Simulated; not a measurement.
# S8Ti2Al2Cd2, PBE +U: a self-consistent calculation at fixed positions

Program: an electronic-structure code (development build), plane waves with its own PAW datasets. The cell is a known structure type with other elements put in, at an estimated volume. It was generated, and needn't be a real material.

## Input

Lengths are in Å, energies in eV and positions fractional. Keys for the starting density, mixing and convergence are left out.

```yaml
crystal:
  lattice:
    - [1.87358153, 3.24513857, 0.0]
    - [-1.87358153, 3.24513857, 12.17947673]
    - [3.74716306, 0.0, 12.17947673]
  atoms:
    - { symbol: S, position: [0.329, 0.671, 0.671] }
    - { symbol: S, position: [0.829, 0.171, 0.171] }
    - { symbol: S, position: [0.449, 0.2177, 0.8843] }
    - { symbol: S, position: [0.949, 0.7177, 0.3843] }
    - { symbol: Ti, position: [0.357, 0.3097, 0.9763] }
    - { symbol: Ti, position: [0.857, 0.8097, 0.4763] }
    - { symbol: Al, position: [0.098, 0.5687, 0.2353] }
    - { symbol: Al, position: [0.598, 0.0687, 0.7353] }
    - { symbol: Cd, position: [0.2315, 0.7685, 0.7685] }
    - { symbol: Cd, position: [0.7315, 0.2685, 0.2685] }
    - { symbol: S, position: [0.0385, 0.2948, 0.6282] }
    - { symbol: S, position: [0.5385, 0.7948, 0.1282] }
    - { symbol: S, position: [0.1945, 0.4722, 0.1388] }
    - { symbol: S, position: [0.6945, 0.9722, 0.6388] }
kpoints:
  mp_grid: { grid: [5, 3, 3], shift: [0.5, 0.0, 0.0] }
magnetization:
  spin_polarized: false
scf:
  occupations: { method: fermi_dirac, width: 0.1014 }
hamiltonian:
  pseudopotentials: { kind: paw }
  xc: pbe
  hubbard:
    projectors: all-electron-ortho-atomic
    sites: [{ species: Ti, l: d, u_eff: 1.68 }]
basis:
  ecutwfc: 420
```

## Result

- Free energy: -29801.6211 eV per cell, -2128.6872 eV per atom (its zero depends on the PAW datasets)
- Energy extrapolated to zero smearing: -29801.5160 eV per cell
- Valence electrons: 118
- k-points at the start of the run: 23
- Spin: not polarised

Electrons near each atom are the smooth valence density's integral over a sphere (radii in Å: S 1.32, Ti 1.40, Al 1.40, Cd 1.40). The spheres may overlap, only waves up to 11 Å⁻¹ are summed, and the values aren't ionic charges.

| Atom | Electrons |
|---|---|
| S 1 | 5.77 |
| S 2 | 5.77 |
| S 3 | 5.17 |
| S 4 | 5.17 |
| Ti 5 | 11.35 |
| Ti 6 | 11.35 |
| Al 7 | 1.85 |
| Al 8 | 1.85 |
| Cd 9 | 19.16 |
| Cd 10 | 19.16 |
| S 11 | 5.09 |
| S 12 | 5.09 |
| S 13 | 5.66 |
| S 14 | 5.66 |

Eigenvalues of the Hubbard occupation matrices (for one spin):

- Ti 5 3d: 0.26 0.26 0.31 0.31 0.32
- Ti 6 3d: 0.26 0.26 0.31 0.31 0.32

Long-wave Fourier components of the smooth valence density, as its integral over the cell times exp(-iG·r), in electrons:

| h k l | d, Å | Re | Im |
|---|---|---|---|
| 0 1 1 | 12.180 | -36.6 | -12.3 |
| 0 2 2 | 6.090 | 16.4 | -6.79 |
| 0 3 3 | 4.060 | -5.69 | 38.7 |
| 1 0 1 | 3.245 | 17.1 | -19.7 |
| 1 1 0 | 3.245 | 17.1 | 19.7 |
| 0 1 -1 | 3.245 | 17.1 | -19.7 |
| 1 0 -1 | 3.136 | -45.0 | -13.7 |
| 1 1 2 | 3.136 | -45.0 | 13.7 |
| 1 2 1 | 3.136 | -17.0 | 0.15 |
| 1 -1 0 | 3.136 | -17.0 | -0.15 |
| 0 0 2 | 3.136 | -17.0 | 0.17 |
| 0 2 0 | 3.136 | -45.0 | 13.7 |
| 0 4 4 | 3.045 | 9.55 | -38.0 |
| 1 -1 -2 | 2.864 | 19.7 | -4.08 |

This state isn't known to be the ground state.
